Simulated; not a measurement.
# Si4Ir4Ce4, r2SCAN +U: a self-consistent calculation at fixed positions

Program: an electronic-structure code (development build), plane waves with its own PAW datasets. The cell is a known structure type with other elements put in, then strained and with its atoms displaced. It was generated, and needn't be a real material.

## Input

Lengths are in Å, energies in eV and positions fractional. Keys for the starting density, mixing and convergence are left out.

```yaml
crystal:
  lattice:
    - [7.102735, 0.018141, 0.010495]
    - [0.011221, 4.401438, -0.0043]
    - [0.011239, -0.007444, 7.578012]
  symmetry: { detect: false, time_reversal: true }
  atoms:
    - { symbol: Si, position: [0.323658, 0.220781, 0.396407] }
    - { symbol: Si, position: [0.163816, 0.754965, 0.92124] }
    - { symbol: Si, position: [0.817279, 0.199509, 0.093713] }
    - { symbol: Si, position: [0.660045, 0.761229, 0.581769] }
    - { symbol: Ir, position: [0.704646, 0.255839, 0.412763] }
    - { symbol: Ir, position: [0.779118, 0.727086, 0.908436] }
    - { symbol: Ir, position: [0.229741, 0.211545, 0.104377] }
    - { symbol: Ir, position: [0.270102, 0.723277, 0.605901] }
    - { symbol: Ce, position: [0.959071, 0.262868, 0.672927] }
    - { symbol: Ce, position: [0.480779, 0.750597, 0.213358] }
    - { symbol: Ce, position: [0.467604, 0.247383, 0.810855] }
    - { symbol: Ce, position: [0.005032, 0.719483, 0.308636] }
kpoints:
  mp_grid: { grid: [3, 4, 3], shift: [0.5, 0.5, 0.0] }
magnetization:
  spin_polarized: false
scf:
  occupations: { method: gaussian, width: 0.0723 }
hamiltonian:
  pseudopotentials: { kind: paw }
  xc: r2scan
  hubbard:
    projectors: atomic
    sites:
      - { species: Ce, l: f, u_eff: 7.35 }
      - { species: Ir, l: d, u_eff: 2.31 }
basis:
  ecutwfc: 500
```

## Result

- Free energy: -76703.5856 eV per cell, -6391.9655 eV per atom (its zero depends on the PAW datasets)
- Energy extrapolated to zero smearing: -76703.5698 eV per cell
- Valence electrons: 132
- k-points at the start of the run: 18
- Spin: not polarised

Electrons near each atom are the smooth valence density's integral over a sphere (radii in Å: Si 1.40, Ir 1.40, Ce 1.40). The spheres may overlap, only waves up to 11 Å⁻¹ are summed, and the values aren't ionic charges.

| Atom | Electrons |
|---|---|
| Si 1 | 3.64 |
| Si 2 | 3.42 |
| Si 3 | 3.34 |
| Si 4 | 3.45 |
| Ir 5 | 16.25 |
| Ir 6 | 16.08 |
| Ir 7 | 16.32 |
| Ir 8 | 16.13 |
| Ce 9 | 9.32 |
| Ce 10 | 9.36 |
| Ce 11 | 9.28 |
| Ce 12 | 9.31 |

Eigenvalues of the Hubbard occupation matrices (for one spin):

- Ir 5 5d: 0.86 0.88 0.89 0.91 0.91
- Ir 6 5d: 0.86 0.88 0.88 0.91 0.92
- Ir 7 5d: 0.86 0.88 0.89 0.91 0.92
- Ir 8 5d: 0.85 0.88 0.89 0.91 0.92
- Ce 9 4f: 0.01 0.01 0.01 0.01 0.02 0.02 0.31
- Ce 10 4f: 0.01 0.01 0.01 0.02 0.02 0.02 0.31
- Ce 11 4f: 0.01 0.01 0.01 0.01 0.02 0.02 0.33
- Ce 12 4f: 0.01 0.01 0.01 0.01 0.01 0.02 0.36

Long-wave Fourier components of the smooth valence density, as its integral over the cell times exp(-iG·r), in electrons:

| h k l | d, Å | Re | Im |
|---|---|---|---|
| 0 0 1 | 7.578 | -2.25 | -1.11 |
| 1 0 0 | 7.103 | -1.76 | -1.60 |
| 1 0 1 | 5.190 | -1.12 | -0.59 |
| 1 0 -1 | 5.175 | 3.01 | -2.98 |
| 0 1 0 | 4.401 | -1.95 | 0.15 |
| 0 1 -1 | 3.809 | 11.8 | 4.97 |
| 0 1 1 | 3.803 | -4.41 | -2.01 |
| 0 0 2 | 3.789 | 1.17 | -1.01 |
| 1 1 0 | 3.750 | -0.10 | -0.17 |
| 1 -1 0 | 3.733 | -2.60 | -5.53 |
| 2 0 0 | 3.551 | -25.2 | 3.73 |
| 1 1 -1 | 3.361 | -29.7 | -4.96 |
| 1 1 1 | 3.361 | -33.4 | -1.96 |
| 1 -1 1 | 3.353 | 30.6 | -5.83 |

This state isn't known to be the ground state.
